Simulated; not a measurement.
# O8Mg2In2, r2SCAN: a self-consistent calculation at fixed positions

Program: an electronic-structure code (development build), plane waves with its own PAW datasets. The cell is a known structure type with other elements put in, then strained and with its atoms displaced. It was generated, and needn't be a real material.

## Input

Lengths are in Å, energies in eV and positions fractional. Keys for the starting density, mixing and convergence are left out.

```yaml
crystal:
  lattice:
    - [4.811529, -0.069973, -0.017785]
    - [-0.08366, 5.829612, -0.044464]
    - [-0.146746, -0.037836, 5.054045]
  atoms:
    - { symbol: O, position: [0.22141, 0.120329, 0.660071] }
    - { symbol: O, position: [0.780613, 0.110411, 0.908723] }
    - { symbol: O, position: [0.809548, 0.903138, 0.366542] }
    - { symbol: O, position: [0.192437, 0.851222, 0.084434] }
    - { symbol: O, position: [0.288945, 0.37885, 0.05004] }
    - { symbol: O, position: [0.731732, 0.373376, 0.419777] }
    - { symbol: O, position: [0.683524, 0.651818, 0.948586] }
    - { symbol: O, position: [0.252802, 0.590478, 0.572579] }
    - { symbol: Mg, position: [0.485356, 0.663295, 0.258885] }
    - { symbol: Mg, position: [0.450546, 0.337208, 0.741122] }
    - { symbol: In, position: [0.997451, 0.201745, 0.226216] }
    - { symbol: In, position: [0.986951, 0.815317, 0.736907] }
kpoints:
  mp_grid: { grid: [4, 3, 4], shift: [0.0, 0.0, 0.5] }
magnetization:
  spin_polarized: false
scf:
  occupations: { method: fermi_dirac }
  lower_state_search: "off"
hamiltonian:
  pseudopotentials: { kind: paw }
  xc: r2scan
basis:
  ecutwfc: 500
```

## Result

- Free energy: -19613.4983 eV per cell, -1634.4582 eV per atom (its zero depends on the PAW datasets)
- Energy extrapolated to zero smearing: -19613.2355 eV per cell
- Valence electrons: 94
- k-points at the start of the run: 24
- Spin: not polarised

Electrons near each atom are the smooth valence density's integral over a sphere (radii in Å: O 0.95, Mg 1.40, In 1.40). The spheres may overlap, only waves up to 11 Å⁻¹ are summed, and the values aren't ionic charges.

| Atom | Electrons |
|---|---|
| O 1 | 5.60 |
| O 2 | 5.56 |
| O 3 | 5.55 |
| O 4 | 5.53 |
| O 5 | 5.66 |
| O 6 | 5.58 |
| O 7 | 5.54 |
| O 8 | 5.61 |
| Mg 9 | 9.90 |
| Mg 10 | 10.80 |
| In 11 | 12.09 |
| In 12 | 11.94 |

Long-wave Fourier components of the smooth valence density, as its integral over the cell times exp(-iG·r), in electrons:

| h k l | d, Å | Re | Im |
|---|---|---|---|
| 0 1 0 | 5.827 | -1.31 | -0.44 |
| 0 0 1 | 5.053 | 3.16 | 0.69 |
| 1 0 0 | 4.807 | 5.31 | -2.81 |
| 0 1 -1 | 3.848 | 2.02 | -1.48 |
| 0 1 1 | 3.788 | 2.71 | 1.66 |
| 1 -1 0 | 3.763 | 22.4 | 4.68 |
| 1 1 0 | 3.656 | 18.3 | 4.94 |
| 1 0 -1 | 3.542 | -5.77 | 0.21 |
| 1 0 1 | 3.427 | 4.70 | -0.97 |
| 1 -1 -1 | 3.041 | -19.0 | -2.22 |
| 1 1 -1 | 3.012 | 21.9 | 2.58 |
| 1 -1 1 | 2.995 | 26.1 | 7.03 |
| 1 1 1 | 2.914 | -23.9 | -6.77 |
| 0 2 0 | 2.914 | -15.7 | 1.41 |

This state isn't known to be the ground state.
